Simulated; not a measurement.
# KAuF6, PBEsol: a self-consistent calculation at fixed positions

Program: an electronic-structure code (development build), plane waves with its own PAW datasets. The cell matches entry 1510146 of the Crystallography Open Database, at 0.992 times its volume per atom.

## Input

Lengths are in Å, energies in eV and positions fractional. Keys for the starting density, mixing and convergence are left out.

```yaml
crystal:
  lattice:
    - [3.737361, 2.157768, 2.431409]
    - [-3.737361, 2.157768, 2.431409]
    - [0.0, -4.315535, 2.431409]
  atoms:
    - { symbol: K, position: [0.5, 0.5001, 0.5] }
    - { symbol: Au, position: [0.0, 0.0, 0.0] }
    - { symbol: F, position: [0.2787, 0.2787, 0.9493] }
    - { symbol: F, position: [0.9493, 0.2787, 0.2787] }
    - { symbol: F, position: [0.2787, 0.9493, 0.2787] }
    - { symbol: F, position: [0.0507, 0.7213, 0.7213] }
    - { symbol: F, position: [0.7213, 0.7213, 0.0507] }
    - { symbol: F, position: [0.7213, 0.0507, 0.7213] }
kpoints:
  mp_grid: { grid: [4, 4, 4], shift: [0.5, 0.5, 0.5] }
magnetization:
  spin_polarized: false
scf:
  occupations: { method: fermi_dirac }
  lower_state_search: "off"
hamiltonian:
  pseudopotentials: { kind: paw }
  xc: pbesol
basis:
  ecutwfc: 420
```

## Result

- Free energy: -19321.1173 eV per cell, -2415.1397 eV per atom (its zero depends on the PAW datasets)
- Energy extrapolated to zero smearing: -19321.1173 eV per cell
- Valence electrons: 70
- k-points at the start of the run: 20
- Spin: not polarised

Electrons near each atom are the smooth valence density's integral over a sphere (radii in Å: K 1.40, Au 1.40, F 0.96). The spheres may overlap, only waves up to 11 Å⁻¹ are summed, and the values aren't ionic charges.

| Atom | Electrons |
|---|---|
| K 1 | 7.82 |
| Au 2 | 19.06 |
| F 3 | 6.69 |
| F 4 | 6.69 |
| F 5 | 6.69 |
| F 6 | 6.69 |
| F 7 | 6.69 |
| F 8 | 6.69 |

Long-wave Fourier components of the smooth valence density, as the integral over the cell of the density times exp(-iG·r), in electrons:

| h k l | d, Å | Re | Im |
|---|---|---|---|
| 1 0 0 | 4.842 | 15.7 | 0.00 |
| 0 0 1 | 4.842 | 15.7 | 0.00 |
| 0 1 0 | 4.842 | 15.7 | 0.00 |
| 1 0 -1 | 3.737 | 19.7 | 0.00 |
| 0 1 -1 | 3.737 | 19.7 | 0.00 |
| 1 -1 0 | 3.737 | 19.7 | 0.00 |
| 1 1 0 | 3.178 | 9.76 | 0.00 |
| 0 1 1 | 3.178 | 9.76 | 0.00 |
| 1 0 1 | 3.178 | 9.76 | 0.00 |
| 1 1 -1 | 2.958 | 18.1 | 0.00 |
| 1 -1 -1 | 2.958 | 18.1 | 0.00 |
| 1 -1 1 | 2.958 | 18.1 | 0.00 |
| 1 1 1 | 2.431 | -23.2 | 0.00 |
| 2 0 0 | 2.421 | 2.97 | 0.00 |

This state isn't known to be the ground state.
